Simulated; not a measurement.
# Tm2Li2S4, r2SCAN: a self-consistent calculation at fixed positions

Program: an electronic-structure code (development build), plane waves with its own PAW datasets. The cell is a known structure type with other elements put in, at an estimated volume. It was generated, and needn't be a real material.

## Input

Lengths are in Å, energies in eV and positions fractional. Keys for the starting density, mixing and convergence are left out.

```yaml
crystal:
  lattice:
    - [7.41685108, 0.0, 0.0]
    - [-1.85421327, 3.21159211, 0.0]
    - [0.0, -2.14105877, 6.30636297]
  atoms:
    - { symbol: Tm, position: [0.25, 0.0, 0.5], spin: 2.0 }
    - { symbol: Tm, position: [0.75, 0.0, 0.5], spin: -2.0 }
    - { symbol: Li, position: [0.0, 0.0, 0.0] }
    - { symbol: Li, position: [0.5, 0.0, 0.0] }
    - { symbol: S, position: [0.12073, 0.48292, 0.72438] }
    - { symbol: S, position: [0.62073, 0.48292, 0.72438] }
    - { symbol: S, position: [0.37927, 0.51708, 0.27562] }
    - { symbol: S, position: [0.87927, 0.51708, 0.27562] }
kpoints:
  mp_grid: { grid: [3, 6, 3], shift: [0.0, 0.0, 0.0] }
magnetization:
  spin_polarized: true
scf:
  occupations: { method: gaussian, width: 0.0143 }
hamiltonian:
  pseudopotentials: { kind: paw }
  xc: r2scan
basis:
  ecutwfc: 500
```

## Result

- Free energy: -29894.6744 eV per cell, -3736.8343 eV per atom (its zero depends on the PAW datasets)
- Energy extrapolated to zero smearing: -29894.6744 eV per cell
- Valence electrons: 76
- k-points at the start of the run: 28
- Spin: collinear
- Total spin moment of the cell: about 0.0 μB

Electrons near each atom are the smooth valence density's integral over a sphere (radii in Å: Tm 1.40, Li 1.40, S 1.32). The spheres may overlap, only waves up to 11 Å⁻¹ are summed, and the values aren't ionic charges. The spin moments are the program's own, from other spheres that don't overlap.

| Atom | Electrons | Spin moment, μB |
|---|---|---|
| Tm 1 | 21.04 | 1.88 |
| Tm 2 | 21.04 | -1.88 |
| Li 3 | 2.49 | 0.00 |
| Li 4 | 2.49 | 0.00 |
| S 5 | 5.56 | 0.01 |
| S 6 | 5.56 | -0.01 |
| S 7 | 5.56 | 0.01 |
| S 8 | 5.56 | -0.01 |

Long-wave Fourier components of the smooth valence density, as its integral over the cell times exp(-iG·r), in electrons:

| h k l | d, Å | Re | Im |
|---|---|---|---|
| 0 0 1 | 6.306 | -39.4 | 0.00 |
| 0 1 -1 | 3.166 | -27.8 | 0.00 |
| 2 -1 0 | 3.166 | -27.8 | 0.00 |
| 2 0 0 | 3.166 | -27.8 | 0.00 |
| 0 0 2 | 3.153 | 24.8 | 0.00 |
| 0 1 0 | 3.041 | 24.1 | 0.00 |
| 2 -1 1 | 3.041 | 24.1 | 0.00 |
| 2 0 -1 | 3.041 | 24.1 | 0.00 |
| 0 1 -2 | 2.657 | 40.7 | 0.00 |
| 2 -1 -1 | 2.657 | 40.6 | 0.00 |
| 2 0 1 | 2.657 | 40.6 | 0.00 |
| 2 -1 2 | 2.449 | -22.1 | 0.00 |
| 0 1 1 | 2.449 | -22.1 | 0.00 |
| 2 0 -2 | 2.449 | -22.1 | 0.00 |

This state isn't known to be the ground state. An open f shell has many self-consistent states, and a run often ends in a higher one.
